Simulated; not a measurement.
# LiRhF6Cl, LDA: a self-consistent calculation at fixed positions

Program: an electronic-structure code (development build), plane waves with its own PAW datasets. The cell is a crystal's, with a point defect. It was generated, and needn't be a real material.

## Input

Lengths are in Å, energies in eV and positions fractional. Keys for the starting density, mixing and convergence are left out.

```yaml
crystal:
  lattice:
    - [2.824109, 4.919904, 0.036699]
    - [-2.810541, 4.91207, 0.000199]
    - [0.028337, -3.258146, 5.06965]
  atoms:
    - { symbol: Li, position: [0.502257, 0.46136, 0.472136] }
    - { symbol: Rh, position: [0.950975, 0.048757, 0.984787] }
    - { symbol: F, position: [0.24585, 0.907288, 0.768846] }
    - { symbol: F, position: [0.615024, 0.219044, 0.759711] }
    - { symbol: F, position: [0.919096, 0.624405, 0.779455] }
    - { symbol: F, position: [0.760228, 0.153393, 0.270889] }
    - { symbol: F, position: [0.401881, 0.766023, 0.240903] }
    - { symbol: F, position: [0.103112, 0.378986, 0.266752] }
    - { symbol: Cl, position: [0.300858, 0.287877, 0.927401] }
kpoints:
  mp_grid: { grid: [4, 4, 4], shift: [0.0, 0.0, 0.0] }
magnetization:
  spin_polarized: false
scf:
  occupations: { method: fermi_dirac }
  lower_state_search: "off"
hamiltonian:
  pseudopotentials: { kind: paw }
  xc: lda
basis:
  ecutwfc: 420
```

## Result

- Free energy: -12278.2612 eV per cell, -1364.2512 eV per atom (its zero depends on the PAW datasets)
- Energy extrapolated to zero smearing: -12278.1202 eV per cell
- Valence electrons: 69
- k-points at the start of the run: 36
- Spin: not polarised

Electrons near each atom are the smooth valence density's integral over a sphere (radii in Å: Li 1.40, Rh 1.40, F 0.96, Cl 1.28). The spheres may overlap, only waves up to 11 Å⁻¹ are summed, and the values aren't ionic charges.

| Atom | Electrons |
|---|---|
| Li 1 | 2.68 |
| Rh 2 | 15.99 |
| F 3 | 6.53 |
| F 4 | 6.65 |
| F 5 | 6.53 |
| F 6 | 6.57 |
| F 7 | 6.49 |
| F 8 | 6.56 |
| Cl 9 | 5.86 |

Long-wave Fourier components of the smooth valence density, as its integral over the cell times exp(-iG·r), in electrons:

| h k l | d, Å | Re | Im |
|---|---|---|---|
| 0 0 1 | 5.082 | 17.5 | 2.87 |
| 1 0 0 | 4.680 | 10.4 | -0.82 |
| 1 1 -1 | 4.668 | 13.2 | 3.76 |
| 0 1 0 | 4.640 | 11.1 | -10.9 |
| 1 1 0 | 4.145 | 13.6 | 1.97 |
| 0 1 -1 | 4.126 | 15.4 | -8.38 |
| 1 0 -1 | 4.091 | 13.1 | -2.13 |
| 1 0 1 | 3.029 | 9.90 | 1.29 |
| 1 1 -2 | 3.001 | 10.2 | 2.81 |
| 0 1 1 | 2.994 | 8.30 | -0.55 |
| 2 1 -1 | 2.836 | -2.13 | 3.93 |
| 1 2 -1 | 2.830 | 2.40 | -2.93 |
| 1 -1 0 | 2.817 | -3.82 | 4.79 |
| 1 1 1 | 2.600 | 0.92 | -1.10 |

This state isn't known to be the ground state.
